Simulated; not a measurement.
# Na3O8S2, PBE: a self-consistent calculation at fixed positions

Program: an electronic-structure code (development build), plane waves with its own PAW datasets. The cell is a crystal's, with a point defect. It was generated, and needn't be a real material.

## Input

Lengths are in Å, energies in eV and positions fractional. Keys for the starting density, mixing and convergence are left out.

```yaml
crystal:
  lattice:
    - [2.856371, 4.570286, 0.079517]
    - [2.911591, -4.604943, -0.08294]
    - [0.004242, -0.126352, -6.971196]
  atoms:
    - { symbol: Na, position: [0.999867, 0.015906, 0.511315] }
    - { symbol: O, position: [0.25595, 0.768968, 0.917378] }
    - { symbol: O, position: [0.757915, 0.226527, 0.433406] }
    - { symbol: O, position: [0.731122, 0.248583, 0.066742] }
    - { symbol: O, position: [0.257075, 0.765475, 0.602544] }
    - { symbol: O, position: [0.729498, 0.851174, 0.756238] }
    - { symbol: O, position: [0.310144, 0.24033, 0.261926] }
    - { symbol: O, position: [0.770303, 0.69689, 0.244319] }
    - { symbol: O, position: [0.236526, 0.325145, 0.741911] }
    - { symbol: Na, position: [0.711048, 0.336076, 0.744835] }
    - { symbol: Na, position: [0.29668, 0.702142, 0.252219] }
    - { symbol: S, position: [0.346195, 0.63995, 0.753981] }
    - { symbol: S, position: [0.651806, 0.33905, 0.24007] }
kpoints:
  mp_grid: { grid: [4, 4, 3], shift: [0.5, 0.0, 0.0] }
magnetization:
  spin_polarized: false
scf:
  occupations: { method: fermi_dirac }
  lower_state_search: "off"
hamiltonian:
  pseudopotentials: { kind: paw }
  xc: pbe
basis:
  ecutwfc: 420
```

## Result

- Free energy: -10798.9187 eV per cell, -830.6861 eV per atom (its zero depends on the PAW datasets)
- Energy extrapolated to zero smearing: -10798.7853 eV per cell
- Valence electrons: 87
- k-points at the start of the run: 24
- Spin: not polarised

Electrons near each atom are the smooth valence density's integral over a sphere (radii in Å: Na 1.40, O 0.95, S 1.32). The spheres may overlap, only waves up to 11 Å⁻¹ are summed, and the values aren't ionic charges.

| Atom | Electrons |
|---|---|
| Na 1 | 8.54 |
| O 2 | 5.75 |
| O 3 | 5.70 |
| O 4 | 5.88 |
| O 5 | 5.99 |
| O 6 | 5.45 |
| O 7 | 5.61 |
| O 8 | 5.52 |
| O 9 | 5.76 |
| Na 10 | 8.28 |
| Na 11 | 8.22 |
| S 12 | 8.62 |
| S 13 | 7.76 |

Long-wave Fourier components of the smooth valence density, as its integral over the cell times exp(-iG·r), in electrons:

| h k l | d, Å | Re | Im |
|---|---|---|---|
| 0 0 1 | 6.968 | -8.05 | 2.19 |
| 0 1 0 | 4.909 | -1.78 | -1.06 |
| 1 0 0 | 4.856 | -3.20 | 0.37 |
| 1 -1 0 | 4.585 | -9.70 | 1.41 |
| 0 1 1 | 4.051 | -9.33 | 2.96 |
| 1 0 -1 | 4.019 | -9.44 | -1.25 |
| 0 1 -1 | 3.976 | -6.04 | 1.07 |
| 1 0 1 | 3.950 | -6.66 | 2.33 |
| 1 -1 -1 | 3.895 | -0.74 | -1.27 |
| 1 -1 1 | 3.769 | -14.2 | -3.12 |
| 0 0 2 | 3.484 | -21.4 | -1.69 |
| 1 1 0 | 2.884 | 24.5 | 1.74 |
| 0 1 2 | 2.868 | 15.4 | -2.64 |
| 1 0 -2 | 2.856 | 12.7 | 2.62 |

This state isn't known to be the ground state.
